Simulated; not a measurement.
# Pd2W2Ta8, PBE: a self-consistent calculation at fixed positions

Program: an electronic-structure code (development build), plane waves with its own PAW datasets. The cell is disordered. It was generated, and needn't be a real material.

## Input

Lengths are in Å, energies in eV and positions fractional. Keys for the starting density, mixing and convergence are left out.

```yaml
crystal:
  lattice:
    - [5.177872, -0.067407, 0.941853]
    - [-0.400789, 6.6606, 0.41913]
    - [-0.700207, -0.406265, 6.952544]
  atoms:
    - { symbol: Pd, position: [0.56191, 0.443689, 0.602534] }
    - { symbol: Pd, position: [0.271824, 0.186887, 0.150278] }
    - { symbol: W, position: [0.145095, 0.43207, 0.418117] }
    - { symbol: W, position: [0.532898, 0.129326, 0.830585] }
    - { symbol: Ta, position: [0.847695, 0.983847, 0.096347] }
    - { symbol: Ta, position: [0.033307, 0.11888, 0.67549] }
    - { symbol: Ta, position: [0.575738, 0.095545, 0.434235] }
    - { symbol: Ta, position: [0.782737, 0.742119, 0.778834] }
    - { symbol: Ta, position: [0.70733, 0.401734, 0.154342] }
    - { symbol: Ta, position: [0.296324, 0.767965, 0.617139] }
    - { symbol: Ta, position: [0.166052, 0.503478, 0.930254] }
    - { symbol: Ta, position: [0.40249, 0.743503, 0.205686] }
kpoints:
  mp_grid: { grid: [4, 3, 3], shift: [0.0, 0.0, 0.0] }
magnetization:
  spin_polarized: false
scf:
  occupations: { method: tetrahedron }
  lower_state_search: "off"
hamiltonian:
  pseudopotentials: { kind: paw }
  xc: pbe
basis:
  ecutwfc: 420
```

## Result

- Free energy: -114163.7895 eV per cell, -9513.6491 eV per atom (its zero depends on the PAW datasets)
- Valence electrons: 168
- k-points at the start of the run: 19
- Spin: not polarised

Electrons near each atom are the smooth valence density's integral over a sphere (radii in Å: Pd 1.40, W 1.40, Ta 1.40). The spheres may overlap, only waves up to 11 Å⁻¹ are summed, and the values aren't ionic charges.

| Atom | Electrons |
|---|---|
| Pd 1 | 17.56 |
| Pd 2 | 17.65 |
| W 3 | 12.34 |
| W 4 | 12.44 |
| Ta 5 | 11.21 |
| Ta 6 | 11.19 |
| Ta 7 | 11.29 |
| Ta 8 | 11.18 |
| Ta 9 | 11.12 |
| Ta 10 | 11.39 |
| Ta 11 | 11.11 |
| Ta 12 | 11.14 |

Long-wave Fourier components of the smooth valence density, as its integral over the cell times exp(-iG·r), in electrons:

| h k l | d, Å | Re | Im |
|---|---|---|---|
| 0 0 1 | 6.976 | -1.06 | 3.66 |
| 0 1 0 | 6.673 | -3.23 | -20.1 |
| 1 0 0 | 5.236 | -20.4 | -9.67 |
| 0 1 1 | 4.859 | -0.97 | -1.96 |
| 0 1 -1 | 4.785 | 20.4 | 0.37 |
| 1 0 1 | 4.361 | -0.15 | 4.40 |
| 1 -1 0 | 4.248 | 4.17 | 3.53 |
| 1 0 -1 | 4.034 | 19.8 | 1.37 |
| 1 1 0 | 4.002 | -0.68 | 9.89 |
| 1 -1 1 | 3.722 | 13.0 | 4.31 |
| 1 1 1 | 3.583 | -21.1 | 12.3 |
| 1 -1 -1 | 3.542 | -0.17 | -4.59 |
| 0 0 2 | 3.488 | -8.01 | -28.0 |
| 1 1 -1 | 3.369 | -7.53 | -2.79 |

This state isn't known to be the ground state.
